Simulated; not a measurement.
# As2Ni2Li2, PBE: a self-consistent calculation at fixed positions

Program: an electronic-structure code (development build), plane waves with its own PAW datasets. The cell is a known structure type with other elements put in, then strained and with its atoms displaced. It was generated, and needn't be a real material.

## Input

Lengths are in Å, energies in eV and positions fractional. Keys for the starting density, mixing and convergence are left out.

```yaml
crystal:
  lattice:
    - [3.80547, -0.078823, -0.063895]
    - [-0.078823, 3.857509, 0.074288]
    - [-0.107092, 0.124512, 6.535348]
  atoms:
    - { symbol: As, position: [0.246663, 0.266617, 0.229378] }
    - { symbol: As, position: [0.698959, 0.779618, 0.770707] }
    - { symbol: Ni, position: [0.748354, 0.239609, 0.994993] }
    - { symbol: Ni, position: [0.171535, 0.729857, 0.979225] }
    - { symbol: Li, position: [0.252853, 0.253285, 0.665624] }
    - { symbol: Li, position: [0.716074, 0.78766, 0.355499] }
kpoints:
  mp_grid: { grid: [5, 5, 3], shift: [0.0, 0.5, 0.0] }
magnetization:
  spin_polarized: false
scf:
  occupations: { method: fermi_dirac }
  lower_state_search: "off"
hamiltonian:
  pseudopotentials: { kind: paw }
  xc: pbe
basis:
  ecutwfc: 420
```

## Result

- Free energy: -21803.6765 eV per cell, -3633.9461 eV per atom (its zero depends on the PAW datasets)
- Energy extrapolated to zero smearing: -21803.6049 eV per cell
- Valence electrons: 72
- k-points at the start of the run: 38
- Spin: not polarised

Electrons near each atom are the smooth valence density's integral over a sphere (radii in Å: As 1.40, Ni 1.38, Li 1.40). The spheres may overlap, only waves up to 11 Å⁻¹ are summed, and the values aren't ionic charges.

| Atom | Electrons |
|---|---|
| As 1 | 14.12 |
| As 2 | 14.31 |
| Ni 3 | 17.79 |
| Ni 4 | 17.84 |
| Li 5 | 2.69 |
| Li 6 | 2.63 |

Long-wave Fourier components of the smooth valence density, as its integral over the cell times exp(-iG·r), in electrons:

| h k l | d, Å | Re | Im |
|---|---|---|---|
| 0 0 1 | 6.529 | 34.2 | 2.92 |
| 0 1 0 | 3.853 | 0.49 | -0.29 |
| 1 0 0 | 3.802 | 3.05 | 1.15 |
| 0 1 1 | 3.374 | -20.4 | 2.08 |
| 1 0 -1 | 3.332 | 22.8 | 3.96 |
| 0 1 -1 | 3.265 | 18.0 | -2.82 |
| 0 0 2 | 3.265 | 5.82 | 4.75 |
| 1 0 1 | 3.240 | -9.67 | -0.83 |
| 1 -1 0 | 2.762 | -4.14 | 2.62 |
| 1 1 0 | 2.653 | 1.34 | 8.03 |
| 1 -1 -1 | 2.591 | -21.7 | -0.81 |
| 0 1 2 | 2.538 | -11.4 | 0.80 |
| 1 0 -2 | 2.517 | 13.5 | 2.22 |
| 1 -1 1 | 2.499 | -25.3 | -6.08 |

This state isn't known to be the ground state.
